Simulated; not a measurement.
# Nb2AuCa3O9, LDA: a self-consistent calculation at fixed positions

Program: an electronic-structure code (development build), plane waves with its own PAW datasets. The cell is a slab in vacuum. It was generated, and needn't be a real material.

## Input

Lengths are in Å, energies in eV and positions fractional. Keys for the starting density, mixing and convergence are left out.

```yaml
crystal:
  lattice:
    - [5.837583, 0.0, 0.0]
    - [2.792509, 5.01303, 0.0]
    - [0.0, 0.0, 18.98802]
  atoms:
    - { symbol: Nb, position: [0.3466, 0.333442, 0.150604] }
    - { symbol: Nb, position: [0.656948, 0.672941, 0.025063] }
    - { symbol: Au, position: [0.015178, 0.031731, 0.270931] }
    - { symbol: Ca, position: [0.010625, 0.988658, 0.084171] }
    - { symbol: Ca, position: [0.325061, 0.36216, 0.325598] }
    - { symbol: Ca, position: [0.694015, 0.707791, 0.211335] }
    - { symbol: O, position: [0.498628, 0.507632, 0.090201] }
    - { symbol: O, position: [0.005789, 0.513401, 0.090693] }
    - { symbol: O, position: [0.479498, 0.027051, 0.085279] }
    - { symbol: O, position: [0.170547, 0.215636, 0.203102] }
    - { symbol: O, position: [0.666482, 0.170812, 0.19897] }
    - { symbol: O, position: [0.192227, 0.666545, 0.203748] }
    - { symbol: O, position: [0.351634, 0.862118, 0.328986] }
    - { symbol: O, position: [0.829695, 0.882749, 0.329077] }
    - { symbol: O, position: [0.828272, 0.379989, 0.328647] }
kpoints:
  mp_grid: { grid: [4, 4, 1], shift: [0.0, 0.0, 0.0] }
magnetization:
  spin_polarized: false
scf:
  occupations: { method: fermi_dirac }
  lower_state_search: "off"
hamiltonian:
  pseudopotentials: { kind: paw }
  xc: lda
basis:
  ecutwfc: 420
```

## Result

- Free energy: -32063.1486 eV per cell, -2137.5432 eV per atom (its zero depends on the PAW datasets)
- Energy extrapolated to zero smearing: -32062.9372 eV per cell
- Valence electrons: 129
- k-points at the start of the run: 10
- Spin: not polarised

Electrons near each atom are the smooth valence density's integral over a sphere (radii in Å: Nb 1.40, Au 1.40, Ca 1.40, O 0.95). The spheres may overlap, only waves up to 11 Å⁻¹ are summed, and the values aren't ionic charges.

| Atom | Electrons |
|---|---|
| Nb 1 | 12.67 |
| Nb 2 | 11.21 |
| Au 3 | 18.03 |
| Ca 4 | 8.26 |
| Ca 5 | 8.20 |
| Ca 6 | 8.29 |
| O 7 | 5.66 |
| O 8 | 5.59 |
| O 9 | 5.65 |
| O 10 | 5.78 |
| O 11 | 5.68 |
| O 12 | 5.64 |
| O 13 | 5.41 |
| O 14 | 5.43 |
| O 15 | 5.40 |

Long-wave Fourier components of the smooth valence density, as its integral over the cell times exp(-iG·r), in electrons:

| h k l | d, Å | Re | Im |
|---|---|---|---|
| 0 0 1 | 18.988 | 35.7 | -96.3 |
| 0 0 2 | 9.494 | -35.1 | -26.1 |
| 0 0 3 | 6.329 | 10.2 | 1.27 |
| 1 0 0 | 5.100 | 4.37 | -2.26 |
| 0 1 0 | 5.013 | 5.58 | -2.14 |
| 1 1 0 | 4.989 | 2.54 | -1.00 |
| 1 0 1 | 4.925 | -15.1 | -5.86 |
| 1 0 -1 | 4.925 | -1.64 | 11.8 |
| 0 1 1 | 4.847 | -14.7 | -4.08 |
| 0 1 -1 | 4.847 | 0.54 | 13.6 |
| 1 1 1 | 4.825 | -3.35 | -8.13 |
| 1 1 -1 | 4.825 | -11.2 | 4.25 |
| 0 0 4 | 4.747 | 0.39 | -27.5 |
| 1 0 2 | 4.493 | -19.1 | 17.7 |

This state isn't known to be the ground state.
